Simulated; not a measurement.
# OH3Hf2, PBE: a self-consistent calculation at fixed positions

Program: an electronic-structure code (development build), plane waves with its own PAW datasets. The cell is a crystal's, with a point defect. It was generated, and needn't be a real material.

## Input

Lengths are in Å, energies in eV and positions fractional. Keys for the starting density, mixing and convergence are left out.

```yaml
crystal:
  lattice:
    - [0.006092, 3.584024, 4.519029]
    - [1.794903, -1.781786, 2.253788]
    - [1.794342, 1.784551, -2.251135]
  atoms:
    - { symbol: O, position: [0.38424, 0.78908, 0.082174] }
    - { symbol: H, position: [0.911862, 0.352183, 0.685167] }
    - { symbol: H, position: [0.128305, 0.621842, 0.370354] }
    - { symbol: H, position: [0.632255, 0.190375, 0.863975] }
    - { symbol: Hf, position: [0.983441, 0.03171, 0.034896] }
    - { symbol: Hf, position: [0.501724, 0.509286, 0.499405] }
kpoints:
  mp_grid: { grid: [3, 6, 6], shift: [0.0, 0.5, 0.5] }
magnetization:
  spin_polarized: false
scf:
  occupations: { method: fermi_dirac }
  lower_state_search: "off"
hamiltonian:
  pseudopotentials: { kind: paw }
  xc: pbe
basis:
  ecutwfc: 420
```

## Result

- Free energy: -32060.7811 eV per cell, -5343.4635 eV per atom (its zero depends on the PAW datasets)
- Energy extrapolated to zero smearing: -32060.7455 eV per cell
- Valence electrons: 61
- k-points at the start of the run: 54
- Spin: not polarised

Electrons near each atom are the smooth valence density's integral over a sphere (radii in Å: O 0.95, H 0.66, Hf 1.40). The spheres may overlap, only waves up to 11 Å⁻¹ are summed, and the values aren't ionic charges.

| Atom | Electrons |
|---|---|
| O 1 | 5.87 |
| H 2 | 0.73 |
| H 3 | 0.71 |
| H 4 | 0.75 |
| Hf 5 | 24.07 |
| Hf 6 | 24.37 |

Long-wave Fourier components of the smooth valence density, as its integral over the cell times exp(-iG·r), in electrons:

| h k l | d, Å | Re | Im |
|---|---|---|---|
| 1 0 0 | 5.615 | -3.37 | -0.50 |
| 0 0 1 | 3.021 | 3.19 | -5.42 |
| 0 1 0 | 3.020 | 0.06 | 1.19 |
| 1 1 0 | 2.811 | 35.3 | -5.91 |
| 2 0 0 | 2.808 | 33.5 | 6.54 |
| 1 0 -1 | 2.807 | 31.1 | 1.67 |
| 0 1 -1 | 2.797 | 31.2 | 2.69 |
| 1 1 -1 | 2.769 | 3.02 | 0.93 |
| 1 0 1 | 2.535 | 25.0 | -2.37 |
| 1 -1 0 | 2.531 | 25.0 | 7.65 |
| 1 -1 1 | 2.302 | -1.47 | 2.98 |
| 2 1 -1 | 2.256 | 22.2 | 1.74 |
| 2 1 0 | 2.198 | -3.19 | 2.12 |
| 2 0 -1 | 2.194 | -2.27 | 8.67 |

This state isn't known to be the ground state.
